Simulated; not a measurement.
# Cd6Lu2, a composed functional: a self-consistent calculation at fixed positions

Program: an electronic-structure code (development build), plane waves with its own PAW datasets. The cell is a known structure type with other elements put in, at an estimated volume, with no exact symmetry. It was generated, and needn't be a real material.

## Input

Lengths are in Å, energies in eV and positions fractional. Keys for the starting density, mixing and convergence are left out.

```yaml
crystal:
  lattice:
    - [3.6249949, 5.39021033, 0.02448001]
    - [3.65513525, -5.41067263, 0.00294281]
    - [-0.01832465, -0.00976998, -4.90709488]
  atoms:
    - { symbol: Cd, position: [0.331873, 0.217266, 0.690519] }
    - { symbol: Cd, position: [0.734863, 0.927805, 0.245627] }
    - { symbol: Cd, position: [0.068058, 0.287203, 0.212044] }
    - { symbol: Cd, position: [0.887525, 0.716778, 0.720549] }
    - { symbol: Lu, position: [0.285715, 0.618733, 0.743984] }
    - { symbol: Lu, position: [0.63018, 0.321901, 0.232992] }
    - { symbol: Cd, position: [0.861452, 0.150889, 0.779349] }
    - { symbol: Cd, position: [0.162943, 0.798947, 0.336868] }
kpoints:
  mp_grid: { grid: [3, 3, 4], shift: [0.5, 0.0, 0.5] }
magnetization:
  spin_polarized: false
scf:
  occupations: { method: fermi_dirac }
  lower_state_search: "off"
hamiltonian:
  pseudopotentials: { kind: paw }
  xc: { exchange: { slater: 0.31, rpw86: 0.69 }, correlation: lda }
basis:
  ecutwfc: 420
```

## Result

- Free energy: -79219.1376 eV per cell, -9902.3922 eV per atom (its zero depends on the PAW datasets)
- Energy extrapolated to zero smearing: -79219.0669 eV per cell
- Valence electrons: 170
- k-points at the start of the run: 18
- Spin: not polarised

Electrons near each atom are the smooth valence density's integral over a sphere (radii in Å: Cd 1.40, Lu 1.40). The spheres may overlap, only waves up to 11 Å⁻¹ are summed, and the values aren't ionic charges.

| Atom | Electrons |
|---|---|
| Cd 1 | 18.92 |
| Cd 2 | 18.94 |
| Cd 3 | 19.05 |
| Cd 4 | 18.90 |
| Lu 5 | 22.93 |
| Lu 6 | 22.82 |
| Cd 7 | 18.98 |
| Cd 8 | 18.97 |

Long-wave Fourier components of the smooth valence density, as its integral over the cell times exp(-iG·r), in electrons:

| h k l | d, Å | Re | Im |
|---|---|---|---|
| 0 1 0 | 6.053 | 1.61 | -12.0 |
| 1 0 0 | 6.021 | 20.0 | -0.67 |
| 1 -1 0 | 5.400 | -3.46 | 8.92 |
| 0 0 1 | 4.907 | -9.13 | 1.35 |
| 1 0 -1 | 3.820 | -21.4 | 9.18 |
| 0 1 -1 | 3.819 | 11.9 | -1.34 |
| 0 1 1 | 3.804 | -16.2 | -24.5 |
| 1 0 1 | 3.788 | 22.0 | 17.2 |
| 1 1 0 | 3.640 | 19.8 | 33.6 |
| 1 -1 -1 | 3.639 | 6.61 | 4.36 |
| 1 -1 1 | 3.624 | -7.63 | 27.7 |
| 1 -2 0 | 3.234 | 2.44 | 20.6 |
| 2 -1 0 | 3.220 | 1.23 | 25.9 |
| 0 2 0 | 3.026 | -53.3 | -2.76 |

This state isn't known to be the ground state.
